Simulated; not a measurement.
# Cr2V4O8, a composed functional: a self-consistent calculation at fixed positions

Program: an electronic-structure code (development build), plane waves with its own PAW datasets. The cell is a known structure type with other elements put in, at an estimated volume. It was generated, and needn't be a real material.

## Input

Lengths are in Å, energies in eV and positions fractional. Keys for the starting density, mixing and convergence are left out.

```yaml
crystal:
  lattice:
    - [0.0, 4.23483815, 4.23483815]
    - [4.23483815, 0.0, 4.23483815]
    - [4.23483815, 4.23483815, 0.0]
  atoms:
    - { symbol: Cr, position: [0.0, 0.0, 0.0] }
    - { symbol: Cr, position: [0.25, 0.25, 0.25] }
    - { symbol: V, position: [0.625, 0.625, 0.625] }
    - { symbol: V, position: [0.125, 0.625, 0.625] }
    - { symbol: V, position: [0.625, 0.625, 0.125] }
    - { symbol: V, position: [0.625, 0.125, 0.625] }
    - { symbol: O, position: [0.375, 0.375, 0.375] }
    - { symbol: O, position: [0.375, 0.875, 0.875] }
    - { symbol: O, position: [0.375, 0.375, 0.875] }
    - { symbol: O, position: [0.875, 0.375, 0.875] }
    - { symbol: O, position: [0.875, 0.375, 0.375] }
    - { symbol: O, position: [0.875, 0.875, 0.875] }
    - { symbol: O, position: [0.375, 0.875, 0.375] }
    - { symbol: O, position: [0.875, 0.875, 0.375] }
kpoints:
  mp_grid: { grid: [4, 4, 4], shift: [0.0, 0.0, 0.0] }
magnetization:
  spin_polarized: false
scf:
  occupations: { method: cold, width: 0.0109 }
  lower_state_search: "off"
hamiltonian:
  pseudopotentials: { kind: paw }
  xc: { exchange: { slater: 0.14, pbe: 0.86 }, correlation: lyp }
basis:
  ecutwfc: 420
```

## Result

- Free energy: -22872.9900 eV per cell, -1633.7850 eV per atom (its zero depends on the PAW datasets)
- Energy extrapolated to zero smearing: -22872.9898 eV per cell
- Valence electrons: 128
- k-points at the start of the run: 8
- Spin: not polarised

Electrons near each atom are the smooth valence density's integral over a sphere (radii in Å: Cr 1.40, V 1.40, O 0.95). The spheres may overlap, only waves up to 11 Å⁻¹ are summed, and the values aren't ionic charges.

| Atom | Electrons |
|---|---|
| Cr 1 | 14.64 |
| Cr 2 | 14.64 |
| V 3 | 12.40 |
| V 4 | 12.40 |
| V 5 | 12.40 |
| V 6 | 12.40 |
| O 7 | 5.73 |
| O 8 | 5.73 |
| O 9 | 5.73 |
| O 10 | 5.73 |
| O 11 | 5.73 |
| O 12 | 5.73 |
| O 13 | 5.73 |
| O 14 | 5.73 |

Long-wave Fourier components of the smooth valence density, as its integral over the cell times exp(-iG·r), in electrons:

| h k l | d, Å | Re | Im |
|---|---|---|---|
| 0 0 1 | 4.890 | -3.42 | 3.42 |
| 0 1 0 | 4.890 | -3.42 | 3.42 |
| 1 0 0 | 4.890 | -3.42 | 3.42 |
| 1 1 1 | 4.890 | -3.42 | -3.42 |
| 0 1 -1 | 2.994 | 18.6 | 0.00 |
| 1 0 -1 | 2.994 | 18.6 | 0.00 |
| 1 1 2 | 2.994 | 18.6 | 0.00 |
| 1 2 1 | 2.994 | 18.6 | 0.00 |
| 1 -1 0 | 2.994 | 18.6 | 0.00 |
| 2 1 1 | 2.994 | 18.6 | 0.00 |
| 0 1 2 | 2.554 | 18.8 | 18.8 |
| 0 2 1 | 2.554 | 18.8 | 18.8 |
| 1 0 2 | 2.554 | 18.8 | 18.8 |
| 1 1 -1 | 2.554 | 18.8 | -18.8 |

This state isn't known to be the ground state.
